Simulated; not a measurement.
# Cl8Sm4, PBE: a self-consistent calculation at fixed positions

Program: an electronic-structure code (development build), plane waves with its own PAW datasets. The cell is strained, with displaced atoms. It was generated, and needn't be a real material.

## Input

Lengths are in Å, energies in eV and positions fractional. Keys for the starting density, mixing and convergence are left out.

```yaml
crystal:
  lattice:
    - [8.873454, -0.06929, -0.046431]
    - [-0.058161, 7.552578, -0.060701]
    - [-0.023229, -0.036178, 4.457343]
  atoms:
    - { symbol: Cl, position: [0.816497, 0.020366, 0.265063] }
    - { symbol: Cl, position: [0.163168, 0.958402, 0.759731] }
    - { symbol: Cl, position: [0.3261, 0.464472, 0.747732] }
    - { symbol: Cl, position: [0.661566, 0.52841, 0.260922] }
    - { symbol: Cl, position: [0.439579, 0.139174, 0.244702] }
    - { symbol: Cl, position: [0.56477, 0.853311, 0.735646] }
    - { symbol: Cl, position: [0.936621, 0.350945, 0.765792] }
    - { symbol: Cl, position: [0.077394, 0.634936, 0.254248] }
    - { symbol: Sm, position: [0.135841, 0.250279, 0.237174] }
    - { symbol: Sm, position: [0.88081, 0.734988, 0.735985] }
    - { symbol: Sm, position: [0.620647, 0.249052, 0.755223] }
    - { symbol: Sm, position: [0.365097, 0.75193, 0.236431] }
kpoints:
  mp_grid: { grid: [2, 3, 4], shift: [0.0, 0.5, 0.0] }
magnetization:
  spin_polarized: false
scf:
  occupations: { method: fermi_dirac }
  lower_state_search: "off"
hamiltonian:
  pseudopotentials: { kind: paw }
  xc: pbe
basis:
  ecutwfc: 420
```

## Result

- Free energy: -41621.7242 eV per cell, -3468.4770 eV per atom (its zero depends on the PAW datasets)
- Energy extrapolated to zero smearing: -41619.9841 eV per cell
- Valence electrons: 120
- k-points at the start of the run: 14
- Spin: not polarised

Electrons near each atom are the smooth valence density's integral over a sphere (radii in Å: Cl 1.28, Sm 1.40). The spheres may overlap, only waves up to 11 Å⁻¹ are summed, and the values aren't ionic charges.

| Atom | Electrons |
|---|---|
| Cl 1 | 6.21 |
| Cl 2 | 6.22 |
| Cl 3 | 6.23 |
| Cl 4 | 6.22 |
| Cl 5 | 6.30 |
| Cl 6 | 6.27 |
| Cl 7 | 6.28 |
| Cl 8 | 6.31 |
| Sm 9 | 13.69 |
| Sm 10 | 13.68 |
| Sm 11 | 13.69 |
| Sm 12 | 13.71 |

Long-wave Fourier components of the smooth valence density, as its integral over the cell times exp(-iG·r), in electrons:

| h k l | d, Å | Re | Im |
|---|---|---|---|
| 1 0 0 | 8.872 | -0.66 | -2.17 |
| 0 1 0 | 7.551 | -1.15 | 0.33 |
| 1 -1 0 | 5.795 | -3.88 | -1.45 |
| 1 1 0 | 5.707 | -3.07 | 1.96 |
| 0 0 1 | 4.457 | 0.77 | -0.02 |
| 2 0 0 | 4.436 | 1.17 | -1.94 |
| 1 0 -1 | 4.000 | 22.0 | -3.84 |
| 1 0 1 | 3.966 | -22.4 | -1.49 |
| 0 1 -1 | 3.866 | -0.12 | -1.10 |
| 2 -1 0 | 3.851 | 28.4 | -0.18 |
| 0 1 1 | 3.811 | 0.06 | -3.05 |
| 2 1 0 | 3.799 | -28.4 | -0.79 |
| 0 2 0 | 3.776 | -29.1 | -0.54 |
| 1 1 -1 | 3.546 | 17.2 | -2.01 |

This state isn't known to be the ground state.
